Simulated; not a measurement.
# Ba2Sb2Li2, PBE: a self-consistent calculation at fixed positions

Program: an electronic-structure code (development build), plane waves with its own PAW datasets. The cell matches entry 2200086 of the Crystallography Open Database, at 1.004 times its volume per atom.

## Input

Lengths are in Å, energies in eV and positions fractional. Keys for the starting density, mixing and convergence are left out.

```yaml
crystal:
  lattice:
    - [4.904435, 0.0, 0.0]
    - [-2.452217, 4.247369, 0.0]
    - [0.0, 0.0, 9.025473]
  atoms:
    - { symbol: Ba, position: [0.0, 0.0, 0.0] }
    - { symbol: Ba, position: [0.0, 0.0, 0.5] }
    - { symbol: Sb, position: [0.6667, 0.3333, 0.25] }
    - { symbol: Sb, position: [0.3334, 0.6667, 0.75] }
    - { symbol: Li, position: [0.3333, 0.6667, 0.25] }
    - { symbol: Li, position: [0.6666, 0.3333, 0.75] }
kpoints:
  mp_grid: { grid: [4, 4, 2], shift: [0.0, 0.0, 0.5] }
magnetization:
  spin_polarized: false
scf:
  occupations: { method: methfessel_paxton, width: 0.043 }
  lower_state_search: "off"
hamiltonian:
  pseudopotentials: { kind: paw }
  xc: pbe
basis:
  ecutwfc: 420
```

## Result

- Free energy: -25283.2019 eV per cell, -4213.8670 eV per atom (its zero depends on the PAW datasets)
- Energy extrapolated to zero smearing: -25283.2019 eV per cell
- Valence electrons: 56
- k-points at the start of the run: 7
- Spin: not polarised

Electrons near each atom are the smooth valence density's integral over a sphere (radii in Å: Ba 1.40, Sb 1.40, Li 1.40). The spheres may overlap, only waves up to 11 Å⁻¹ are summed, and the values aren't ionic charges.

| Atom | Electrons |
|---|---|
| Ba 1 | 7.36 |
| Ba 2 | 7.36 |
| Sb 3 | 13.20 |
| Sb 4 | 13.20 |
| Li 5 | 2.64 |
| Li 6 | 2.64 |

Long-wave Fourier components of the smooth valence density, as its integral over the cell times exp(-iG·r), in electrons:

| h k l | d, Å | Re | Im |
|---|---|---|---|
| 0 0 2 | 4.513 | -16.3 | 0.00 |
| 0 1 0 | 4.247 | -2.52 | 0.00 |
| 1 0 0 | 4.247 | -2.52 | 0.00 |
| 1 -1 0 | 4.247 | -2.52 | 0.00 |
| 0 1 1 | 3.843 | -15.0 | 0.00 |
| 0 1 -1 | 3.843 | 15.0 | 0.00 |
| 1 0 1 | 3.843 | 15.0 | -0.01 |
| 1 0 -1 | 3.843 | -15.0 | 0.01 |
| 1 -1 1 | 3.843 | -15.0 | 0.01 |
| 1 -1 -1 | 3.843 | 15.0 | -0.01 |
| 0 1 2 | 3.093 | 18.2 | 0.00 |
| 0 1 -2 | 3.093 | 18.2 | 0.00 |
| 1 0 2 | 3.093 | 18.2 | 0.00 |
| 1 0 -2 | 3.093 | 18.2 | 0.00 |

This state isn't known to be the ground state.
